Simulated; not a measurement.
# TlHg, PBE: a self-consistent calculation at fixed positions

Program: an electronic-structure code (development build), plane waves with its own PAW datasets. The cell is strained, with displaced atoms. It was generated, and needn't be a real material.

## Input

Lengths are in Å, energies in eV and positions fractional. Keys for the starting density, mixing and convergence are left out.

```yaml
crystal:
  lattice:
    - [3.927991, -0.08488, 0.052612]
    - [-0.08488, 3.793154, 0.073318]
    - [0.052612, 0.073318, 3.73791]
  atoms:
    - { symbol: Tl, position: [0.514456, 0.504456, 0.456171] }
    - { symbol: Hg, position: [0.986524, 0.910766, 0.997173] }
kpoints:
  mp_grid: { grid: [5, 5, 5], shift: [0.5, 0.5, 0.0] }
magnetization:
  spin_polarized: false
scf:
  occupations: { method: fermi_dirac }
  lower_state_search: "off"
hamiltonian:
  pseudopotentials: { kind: paw }
  xc: pbe
basis:
  ecutwfc: 420
```

## Result

- Free energy: -25257.4995 eV per cell, -12628.7498 eV per atom (its zero depends on the PAW datasets)
- Energy extrapolated to zero smearing: -25257.4833 eV per cell
- Valence electrons: 33
- k-points at the start of the run: 63
- Spin: not polarised

Electrons near each atom are the smooth valence density's integral over a sphere (radii in Å: Tl 1.40, Hg 1.40). The spheres may overlap, only waves up to 11 Å⁻¹ are summed, and the values aren't ionic charges.

| Atom | Electrons |
|---|---|
| Tl 1 | 11.24 |
| Hg 2 | 18.55 |

Long-wave Fourier components of the smooth valence density, as its integral over the cell times exp(-iG·r), in electrons:

| h k l | d, Å | Re | Im |
|---|---|---|---|
| 1 0 0 | 3.924 | 6.24 | 2.06 |
| 0 1 0 | 3.788 | 3.93 | 8.05 |
| 0 0 1 | 3.735 | 6.48 | -2.03 |
| 1 -1 0 | 2.788 | 16.8 | -5.78 |
| 1 0 1 | 2.745 | 17.6 | 2.32 |
| 0 1 1 | 2.714 | 15.5 | 7.75 |
| 1 0 -1 | 2.667 | 16.8 | -1.38 |
| 1 1 0 | 2.666 | 14.9 | 6.05 |
| 0 1 -1 | 2.608 | 14.9 | 3.94 |
| 1 -1 -1 | 2.244 | 3.66 | -2.79 |
| 1 -1 1 | 2.225 | 3.61 | -5.00 |
| 1 1 1 | 2.221 | 2.57 | 4.86 |
| 1 1 -1 | 2.123 | 2.94 | 6.64 |
| 2 0 0 | 1.962 | 11.0 | 0.61 |

This state isn't known to be the ground state.
